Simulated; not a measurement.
# O2FeF6Na, r2SCANh: a self-consistent calculation at fixed positions

Program: an electronic-structure code (development build), plane waves with its own PAW datasets. The cell is a known structure type with other elements put in, at an estimated volume. It was generated, and needn't be a real material.

## Input

Lengths are in Å, energies in eV and positions fractional. Keys for the starting density, mixing and convergence are left out.

```yaml
crystal:
  lattice:
    - [0.0, 3.74021, 3.74021]
    - [3.74021, 0.0, 3.74021]
    - [3.74021, 3.74021, 0.0]
  atoms:
    - { symbol: O, position: [0.25, 0.25, 0.25] }
    - { symbol: O, position: [0.75, 0.75, 0.75] }
    - { symbol: Fe, position: [0.0, 0.0, 0.0] }
    - { symbol: F, position: [0.7769, 0.2231, 0.2231] }
    - { symbol: F, position: [0.2231, 0.7769, 0.2231] }
    - { symbol: F, position: [0.2231, 0.7769, 0.7769] }
    - { symbol: F, position: [0.7769, 0.2231, 0.7769] }
    - { symbol: F, position: [0.2231, 0.2231, 0.7769] }
    - { symbol: F, position: [0.7769, 0.7769, 0.2231] }
    - { symbol: Na, position: [0.5, 0.5, 0.5] }
kpoints:
  mp_grid: { grid: [3, 3, 3], shift: [0, 0, 0] }
magnetization:
  spin_polarized: false
scf:
  occupations: { method: fermi_dirac }
hamiltonian:
  pseudopotentials: { kind: paw }
  xc: r2scanh
basis:
  ecutwfc: 500
```

## Result

The hybrid ran on the mesh above. Its free energy and density were then corrected to a 4×4×4 mesh, by adding the change that an r2SCAN run showed between the two meshes.

- Free energy: -11948.9577 eV per cell, -1194.8958 eV per atom (its zero depends on the PAW datasets)
- Valence electrons: 79
- k-points at the start of the run: 4
- Spin: not polarised

Electrons near each atom are the smooth valence density's integral over a sphere (radii in Å: O 0.95, Fe 1.40, F 0.96, Na 1.40). The spheres may overlap, only waves up to 11 Å⁻¹ are summed, and the values aren't ionic charges.

| Atom | Electrons |
|---|---|
| O 1 | 5.07 |
| O 2 | 5.07 |
| Fe 3 | 20.64 |
| F 4 | 6.76 |
| F 5 | 6.76 |
| F 6 | 6.76 |
| F 7 | 6.76 |
| F 8 | 6.76 |
| F 9 | 6.76 |
| Na 10 | 8.93 |

Long-wave Fourier components of the smooth valence density, as its integral over the cell times exp(-iG·r), in electrons:

| h k l | d, Å | Re | Im |
|---|---|---|---|
| 0 0 1 | 4.319 | 11.7 | 0.00 |
| 0 1 0 | 4.319 | 11.7 | 0.00 |
| 1 0 0 | 4.319 | 11.7 | 0.00 |
| 1 1 1 | 4.319 | 11.7 | 0.00 |
| 0 1 1 | 3.740 | 22.5 | 0.00 |
| 1 0 1 | 3.740 | 22.5 | 0.00 |
| 1 1 0 | 3.740 | 22.5 | 0.00 |
| 0 1 -1 | 2.645 | 15.3 | 0.00 |
| 1 0 -1 | 2.645 | 15.3 | 0.00 |
| 1 1 2 | 2.645 | 15.3 | 0.00 |
| 1 2 1 | 2.645 | 15.3 | 0.00 |
| 1 -1 0 | 2.645 | 15.3 | 0.00 |
| 2 1 1 | 2.645 | 15.3 | 0.00 |
| 0 1 2 | 2.255 | 2.05 | 0.00 |

This state isn't known to be the ground state.
